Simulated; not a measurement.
# Pt3In3Dy3, PBE: a self-consistent calculation at fixed positions

Program: an electronic-structure code (development build), plane waves with its own PAW datasets. The cell is a known structure type with other elements put in, then strained and with its atoms displaced. It was generated, and needn't be a real material.

## Input

Lengths are in Å, energies in eV and positions fractional. Keys for the starting density, mixing and convergence are left out.

```yaml
crystal:
  lattice:
    - [3.894627, 6.623468, -0.082715]
    - [-3.829382, 6.585799, -0.107232]
    - [0.012681, -0.056723, 4.015738]
  atoms:
    - { symbol: Pt, position: [0.980913, 0.981345, 0.521538] }
    - { symbol: In, position: [0.263749, 0.778421, 0.947922] }
    - { symbol: In, position: [0.746242, 0.988025, 0.911102] }
    - { symbol: In, position: [0.993966, 0.249588, 0.985644] }
    - { symbol: Dy, position: [0.573602, 0.414004, 0.486331] }
    - { symbol: Dy, position: [0.404784, 0.00079, 0.523592] }
    - { symbol: Dy, position: [0.957912, 0.595454, 0.469035] }
    - { symbol: Pt, position: [0.36272, 0.331771, 0.881481] }
    - { symbol: Pt, position: [0.676407, 0.708571, 0.945459] }
kpoints:
  mp_grid: { grid: [3, 3, 5], shift: [0.5, 0.0, 0.0] }
magnetization:
  spin_polarized: false
scf:
  occupations: { method: fermi_dirac }
  lower_state_search: "off"
hamiltonian:
  pseudopotentials: { kind: paw }
  xc: pbe
basis:
  ecutwfc: 420
```

## Result

- Free energy: -86173.9211 eV per cell, -9574.8801 eV per atom (its zero depends on the PAW datasets)
- Energy extrapolated to zero smearing: -86172.7513 eV per cell
- Valence electrons: 153
- k-points at the start of the run: 23
- Spin: not polarised

Electrons near each atom are the smooth valence density's integral over a sphere (radii in Å: Pt 1.40, In 1.40, Dy 1.40). The spheres may overlap, only waves up to 11 Å⁻¹ are summed, and the values aren't ionic charges.

| Atom | Electrons |
|---|---|
| Pt 1 | 17.14 |
| In 2 | 11.58 |
| In 3 | 11.90 |
| In 4 | 11.49 |
| Dy 5 | 17.95 |
| Dy 6 | 18.00 |
| Dy 7 | 17.97 |
| Pt 8 | 17.03 |
| Pt 9 | 17.18 |

Long-wave Fourier components of the smooth valence density, as the integral over the cell of the density times exp(-iG·r), in electrons:

| h k l | d, Å | Re | Im |
|---|---|---|---|
| 1 0 0 | 6.696 | -5.01 | 7.18 |
| 0 1 0 | 6.638 | 5.23 | 4.92 |
| 1 1 0 | 6.602 | -5.44 | 2.57 |
| 0 0 1 | 4.014 | -9.27 | 22.5 |
| 1 -1 0 | 3.862 | 16.3 | -14.5 |
| 2 1 0 | 3.841 | 2.46 | -3.55 |
| 1 2 0 | 3.808 | 13.9 | -16.6 |
| 1 1 -1 | 3.474 | 0.63 | -0.84 |
| 0 1 -1 | 3.466 | -3.24 | -5.42 |
| 1 0 -1 | 3.457 | -7.98 | 8.00 |
| 1 0 1 | 3.430 | -1.92 | -8.85 |
| 0 1 1 | 3.405 | 0.25 | 8.07 |
| 1 1 1 | 3.388 | -12.0 | -5.70 |
| 2 0 0 | 3.348 | 19.4 | 15.5 |

This state isn't known to be the ground state. Spin polarisation was switched off, and a magnetic state may lie much lower.
